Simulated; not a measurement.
# As2P2O10, PBE: a self-consistent calculation at fixed positions

Program: an electronic-structure code (development build), plane waves with its own PAW datasets. The cell is a known structure type with other elements put in, at an estimated volume. It was generated, and needn't be a real material.

## Input

Lengths are in Å, energies in eV and positions fractional. Keys for the starting density, mixing and convergence are left out.

```yaml
crystal:
  lattice:
    - [3.347465, 3.95968, 0.0]
    - [3.347465, -3.95968, 0.0]
    - [3.034171, 0.0, -6.248615]
  atoms:
    - { symbol: As, position: [0.0, 0.0, 0.0] }
    - { symbol: As, position: [0.0, 0.0, 0.5] }
    - { symbol: P, position: [0.3348, 0.6652, 0.75] }
    - { symbol: P, position: [0.6652, 0.3348, 0.25] }
    - { symbol: O, position: [0.8635, 0.3133, 0.3746] }
    - { symbol: O, position: [0.6867, 0.1365, 0.1254] }
    - { symbol: O, position: [0.1365, 0.6867, 0.6254] }
    - { symbol: O, position: [0.3133, 0.8635, 0.8746] }
    - { symbol: O, position: [0.6288, 0.7408, 0.5988] }
    - { symbol: O, position: [0.2592, 0.3712, 0.9012] }
    - { symbol: O, position: [0.3712, 0.2592, 0.4012] }
    - { symbol: O, position: [0.7408, 0.6288, 0.0988] }
    - { symbol: O, position: [0.9105, 0.0895, 0.75] }
    - { symbol: O, position: [0.0895, 0.9105, 0.25] }
kpoints:
  mp_grid: { grid: [4, 4, 3], shift: [0.5, 0.5, 0.0] }
magnetization:
  spin_polarized: false
scf:
  occupations: { method: fermi_dirac }
  lower_state_search: "off"
hamiltonian:
  pseudopotentials: { kind: paw }
  xc: pbe
basis:
  ecutwfc: 420
```

## Result

- Free energy: -16893.6989 eV per cell, -1206.6928 eV per atom (its zero depends on the PAW datasets)
- Energy extrapolated to zero smearing: -16893.6987 eV per cell
- Valence electrons: 100
- k-points at the start of the run: 16
- Spin: not polarised

Electrons near each atom are the smooth valence density's integral over a sphere (radii in Å: As 1.40, P 1.39, O 0.95). The spheres may overlap, only waves up to 11 Å⁻¹ are summed, and the values aren't ionic charges.

| Atom | Electrons |
|---|---|
| As 1 | 14.92 |
| As 2 | 14.92 |
| P 3 | 10.35 |
| P 4 | 10.35 |
| O 5 | 5.91 |
| O 6 | 5.91 |
| O 7 | 5.91 |
| O 8 | 5.91 |
| O 9 | 5.94 |
| O 10 | 5.94 |
| O 11 | 5.94 |
| O 12 | 5.94 |
| O 13 | 5.66 |
| O 14 | 5.66 |

Long-wave Fourier components of the smooth valence density, as the integral over the cell of the density times exp(-iG·r), in electrons:

| h k l | d, Å | Re | Im |
|---|---|---|---|
| 0 1 0 | 4.794 | 25.0 | 0.00 |
| 1 0 0 | 4.794 | 25.0 | 0.00 |
| 0 1 1 | 4.667 | -11.3 | 0.00 |
| 1 0 1 | 4.667 | 11.3 | 0.00 |
| 1 -1 0 | 3.960 | 20.5 | 0.00 |
| 1 -1 1 | 3.345 | -14.7 | 0.00 |
| 1 -1 -1 | 3.345 | 14.7 | 0.00 |
| 0 1 -1 | 3.291 | 12.9 | 0.00 |
| 1 0 -1 | 3.291 | -12.9 | 0.00 |
| 0 1 2 | 3.170 | 28.2 | 0.00 |
| 1 0 2 | 3.170 | 28.2 | 0.00 |
| 0 0 2 | 3.124 | 13.2 | 0.00 |
| 1 1 0 | 3.011 | 27.0 | 0.00 |
| 1 1 2 | 2.888 | 7.05 | 0.00 |

This state isn't known to be the ground state.
